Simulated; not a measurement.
# Ga2Co6As6, PBE: a self-consistent calculation at fixed positions

Program: an electronic-structure code (development build), plane waves with its own PAW datasets. The cell is a known structure type with other elements put in, then strained and with its atoms displaced. It was generated, and needn't be a real material.

## Input

Lengths are in Å, energies in eV and positions fractional. Keys for the starting density, mixing and convergence are left out.

```yaml
crystal:
  lattice:
    - [3.871747, -0.024959, -0.002777]
    - [1.966661, -4.720945, -0.002955]
    - [0.008816, -0.004032, -12.371115]
  atoms:
    - { symbol: Ga, position: [0.068921, 0.937822, 0.006204] }
    - { symbol: Ga, position: [0.985048, 0.995253, 0.501075] }
    - { symbol: Co, position: [0.781933, 0.551004, 0.752615] }
    - { symbol: Co, position: [0.398268, 0.362855, 0.260447] }
    - { symbol: As, position: [0.937569, 0.075846, 0.740539] }
    - { symbol: As, position: [0.059808, 0.945468, 0.254371] }
    - { symbol: Co, position: [0.649913, 0.828199, 0.88479] }
    - { symbol: Co, position: [0.489377, 0.123462, 0.440982] }
    - { symbol: Co, position: [0.389131, 0.132768, 0.121308] }
    - { symbol: Co, position: [0.61429, 0.832451, 0.590393] }
    - { symbol: As, position: [0.298547, 0.422106, 0.895804] }
    - { symbol: As, position: [0.695168, 0.51753, 0.396275] }
    - { symbol: As, position: [0.678669, 0.595662, 0.102742] }
    - { symbol: As, position: [0.317472, 0.422169, 0.57939] }
kpoints:
  mp_grid: { grid: [5, 4, 2], shift: [0.0, 0.0, 0.5] }
magnetization:
  spin_polarized: false
scf:
  occupations: { method: fermi_dirac }
  lower_state_search: "off"
hamiltonian:
  pseudopotentials: { kind: paw }
  xc: pbe
basis:
  ecutwfc: 420
```

## Result

- Free energy: -67454.0922 eV per cell, -4818.1494 eV per atom (its zero depends on the PAW datasets)
- Energy extrapolated to zero smearing: -67453.8380 eV per cell
- Valence electrons: 218
- k-points at the start of the run: 20
- Spin: not polarised

Electrons near each atom are the smooth valence density's integral over a sphere (radii in Å: Ga 1.40, Co 1.39, As 1.40). The spheres may overlap, only waves up to 11 Å⁻¹ are summed, and the values aren't ionic charges.

| Atom | Electrons |
|---|---|
| Ga 1 | 12.12 |
| Ga 2 | 12.98 |
| Co 3 | 16.88 |
| Co 4 | 16.86 |
| As 5 | 13.91 |
| As 6 | 13.85 |
| Co 7 | 16.81 |
| Co 8 | 17.51 |
| Co 9 | 16.80 |
| Co 10 | 16.83 |
| As 11 | 13.82 |
| As 12 | 13.96 |
| As 13 | 13.85 |
| As 14 | 14.04 |

Long-wave Fourier components of the smooth valence density, as its integral over the cell times exp(-iG·r), in electrons:

| h k l | d, Å | Re | Im |
|---|---|---|---|
| 0 0 1 | 12.371 | -8.32 | 0.30 |
| 0 0 2 | 6.186 | 4.23 | -1.35 |
| 0 1 0 | 4.708 | 10.5 | -2.35 |
| 0 1 1 | 4.401 | -23.8 | 4.60 |
| 0 1 -1 | 4.399 | 18.8 | 16.1 |
| 0 0 3 | 4.124 | -22.2 | 1.93 |
| 0 1 2 | 3.748 | 20.3 | -0.28 |
| 0 1 -2 | 3.745 | 17.3 | 17.0 |
| 1 1 0 | 3.597 | -16.3 | 5.99 |
| 1 0 0 | 3.564 | -27.7 | 12.3 |
| 1 1 1 | 3.455 | 4.31 | -21.3 |
| 1 1 -1 | 3.453 | -13.7 | 4.38 |
| 1 0 1 | 3.426 | -17.2 | 6.36 |
| 1 0 -1 | 3.424 | 31.7 | -24.3 |

This state isn't known to be the ground state.
